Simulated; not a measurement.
# SmH2, r2SCAN: a self-consistent calculation at fixed positions

Program: an electronic-structure code (development build), plane waves with its own PAW datasets. The cell is a known structure type with other elements put in, then strained and with its atoms displaced. It was generated, and needn't be a real material.

## Input

Lengths are in Å, energies in eV and positions fractional. Keys for the starting density, mixing and convergence are left out.

```yaml
crystal:
  lattice:
    - [-0.049806, 2.745446, 2.695293]
    - [2.694087, -0.038109, 2.683596]
    - [2.67948, 2.719143, -0.023502]
  atoms:
    - { symbol: Sm, position: [0.985025, 0.012665, 0.004733] }
    - { symbol: H, position: [0.25272, 0.275227, 0.231539] }
    - { symbol: H, position: [0.698405, 0.772904, 0.761525] }
kpoints:
  mp_grid: { grid: [6, 6, 6], shift: [0.5, 0.5, 0.5] }
magnetization:
  spin_polarized: false
scf:
  occupations: { method: fermi_dirac, width: 0.022 }
  lower_state_search: standard
hamiltonian:
  pseudopotentials: { kind: paw }
  xc: r2scan
basis:
  ecutwfc: 500
```

## Result

- Free energy: -8287.0481 eV per cell, -2762.3494 eV per atom (its zero depends on the PAW datasets)
- Energy extrapolated to zero smearing: -8287.0393 eV per cell
- Valence electrons: 18
- k-points at the start of the run: 108
- Spin: not polarised

Electrons near each atom are the smooth valence density's integral over a sphere (radii in Å: Sm 1.40, H 0.66). The spheres may overlap, only waves up to 11 Å⁻¹ are summed, and the values aren't ionic charges.

| Atom | Electrons |
|---|---|
| Sm 1 | 13.68 |
| H 2 | 0.69 |
| H 3 | 0.69 |

Long-wave Fourier components of the smooth valence density, as the integral over the cell of the density times exp(-iG·r), in electrons:

| h k l | d, Å | Re | Im |
|---|---|---|---|
| 1 0 0 | 3.176 | 8.84 | 0.82 |
| 0 1 0 | 3.157 | 9.08 | -0.73 |
| 0 0 1 | 3.136 | 9.22 | -0.26 |
| 1 1 1 | 3.099 | 9.10 | -0.13 |
| 1 0 1 | 2.751 | 6.49 | 0.25 |
| 0 1 1 | 2.711 | 6.35 | -0.67 |
| 1 1 0 | 2.701 | 6.37 | 0.11 |
| 1 -1 0 | 1.954 | 5.78 | 1.14 |
| 0 1 -1 | 1.932 | 5.76 | -0.40 |
| 1 0 -1 | 1.926 | 5.68 | 0.71 |
| 2 1 1 | 1.923 | 5.68 | 0.54 |
| 1 1 2 | 1.908 | 5.65 | -0.17 |
| 1 2 1 | 1.901 | 5.59 | -0.56 |
| 1 -1 1 | 1.665 | 3.42 | 0.49 |

This state isn't known to be the ground state. Spin polarisation was switched off, and a magnetic state may lie much lower.
